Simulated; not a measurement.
# W, r2SCAN: a self-consistent calculation at fixed positions

Program: an electronic-structure code (development build), plane waves with its own PAW datasets. The cell matches entry 9006508 of the Crystallography Open Database, at 0.978 times its volume per atom.

## Input

Lengths are in Å, energies in eV and positions fractional. Keys for the starting density, mixing and convergence are left out.

```yaml
crystal:
  lattice:
    - [-1.59981522, 1.59981522, 1.59981522]
    - [1.59981522, -1.59981522, 1.59981522]
    - [1.59981522, 1.59981522, -1.59981522]
  atoms:
    - { symbol: W, position: [0.0, 0.0, 0.0] }
kpoints:
  mp_grid: { grid: [8, 8, 8], shift: [0.5, 0.5, 0.5] }
magnetization:
  spin_polarized: false
scf:
  occupations: { method: gaussian, width: 0.0887 }
  lower_state_search: "off"
hamiltonian:
  pseudopotentials: { kind: paw }
  xc: r2scan
basis:
  ecutwfc: 500
```

## Result

- Free energy: -10397.2820 eV per cell, -10397.2820 eV per atom (its zero depends on the PAW datasets)
- Energy extrapolated to zero smearing: -10397.2815 eV per cell
- Valence electrons: 14
- k-points at the start of the run: 26
- Spin: not polarised

Electrons near each atom are the smooth valence density's integral over a sphere (radii in Å: W 1.40). The spheres may overlap, only waves up to 11 Å⁻¹ are summed, and the values aren't ionic charges.

| Atom | Electrons |
|---|---|
| W 1 | 12.57 |

Long-wave Fourier components of the smooth valence density, as its integral over the cell times exp(-iG·r), in electrons:

| h k l | d, Å | Re | Im |
|---|---|---|---|
| 1 0 0 | 2.263 | 4.86 | 0.00 |
| 0 0 1 | 2.263 | 4.86 | 0.00 |
| 0 1 0 | 2.263 | 4.86 | 0.00 |
| 0 1 -1 | 2.263 | 4.86 | 0.00 |
| 1 0 -1 | 2.263 | 4.86 | 0.00 |
| 1 -1 0 | 2.263 | 4.86 | 0.00 |
| 1 1 -1 | 1.600 | 2.21 | 0.00 |
| 1 -1 1 | 1.600 | 2.21 | 0.00 |
| 1 -1 -1 | 1.600 | 2.21 | 0.00 |
| 1 0 1 | 1.306 | 1.07 | 0.00 |
| 1 1 0 | 1.306 | 1.07 | 0.00 |
| 0 1 1 | 1.306 | 1.07 | 0.00 |
| 0 1 -2 | 1.306 | 1.07 | 0.00 |
| 0 2 -1 | 1.306 | 1.07 | 0.00 |

This state isn't known to be the ground state.
